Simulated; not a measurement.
# Cd2F6B2, r2SCAN: a self-consistent calculation at fixed positions

Program: an electronic-structure code (development build), plane waves with its own PAW datasets. The cell is a known structure type with other elements put in, at an estimated volume. It was generated, and needn't be a real material.

## Input

Lengths are in Å, energies in eV and positions fractional. Keys for the starting density, mixing and convergence are left out.

```yaml
crystal:
  lattice:
    - [2.688789, 4.657114, 0.0]
    - [-2.688789, 4.657114, 0.0]
    - [0.0, -3.104742, 5.577875]
  atoms:
    - { symbol: Cd, position: [0.0, 0.0, 0.0] }
    - { symbol: Cd, position: [0.5, 0.5, 0.5] }
    - { symbol: F, position: [0.95, 0.25, 0.75] }
    - { symbol: F, position: [0.55, 0.95, 0.75] }
    - { symbol: F, position: [0.25, 0.55, 0.75] }
    - { symbol: F, position: [0.05, 0.75, 0.25] }
    - { symbol: F, position: [0.45, 0.05, 0.25] }
    - { symbol: F, position: [0.75, 0.45, 0.25] }
    - { symbol: B, position: [0.25, 0.25, 0.75] }
    - { symbol: B, position: [0.75, 0.75, 0.25] }
kpoints:
  mp_grid: { grid: [4, 4, 3], shift: [0.0, 0.0, 0.5] }
magnetization:
  spin_polarized: false
scf:
  occupations: { method: fermi_dirac }
  lower_state_search: "off"
hamiltonian:
  pseudopotentials: { kind: paw }
  xc: r2scan
basis:
  ecutwfc: 500
```

## Result

- Free energy: -21701.3575 eV per cell, -2170.1357 eV per atom (its zero depends on the PAW datasets)
- Energy extrapolated to zero smearing: -21701.2558 eV per cell
- Valence electrons: 88
- k-points at the start of the run: 17
- Spin: not polarised

Electrons near each atom are the smooth valence density's integral over a sphere (radii in Å: Cd 1.40, F 0.96, B 1.15). The spheres may overlap, only waves up to 11 Å⁻¹ are summed, and the values aren't ionic charges.

| Atom | Electrons |
|---|---|
| Cd 1 | 18.57 |
| Cd 2 | 18.57 |
| F 3 | 6.72 |
| F 4 | 6.72 |
| F 5 | 6.72 |
| F 6 | 6.72 |
| F 7 | 6.72 |
| F 8 | 6.72 |
| B 9 | 2.93 |
| B 10 | 2.93 |

Long-wave Fourier components of the smooth valence density, as its integral over the cell times exp(-iG·r), in electrons:

| h k l | d, Å | Re | Im |
|---|---|---|---|
| 0 1 -1 | 4.069 | 23.5 | 0.00 |
| 1 0 -1 | 4.069 | 23.5 | 0.00 |
| 1 1 0 | 4.069 | 23.5 | 0.00 |
| 0 1 1 | 3.112 | 33.9 | 0.00 |
| 1 0 1 | 3.112 | 33.9 | 0.00 |
| 1 1 -2 | 3.112 | 33.9 | 0.00 |
| 0 0 2 | 2.789 | -7.26 | 0.00 |
| 1 2 -1 | 2.689 | 12.2 | 0.00 |
| 1 -1 0 | 2.689 | 12.2 | 0.00 |
| 2 1 -1 | 2.689 | 12.2 | 0.00 |
| 1 2 0 | 2.422 | -23.6 | 0.00 |
| 2 1 0 | 2.422 | 23.6 | 0.00 |
| 1 2 -2 | 2.422 | 23.6 | 0.00 |
| 1 -1 1 | 2.422 | -23.6 | 0.00 |

This state isn't known to be the ground state.
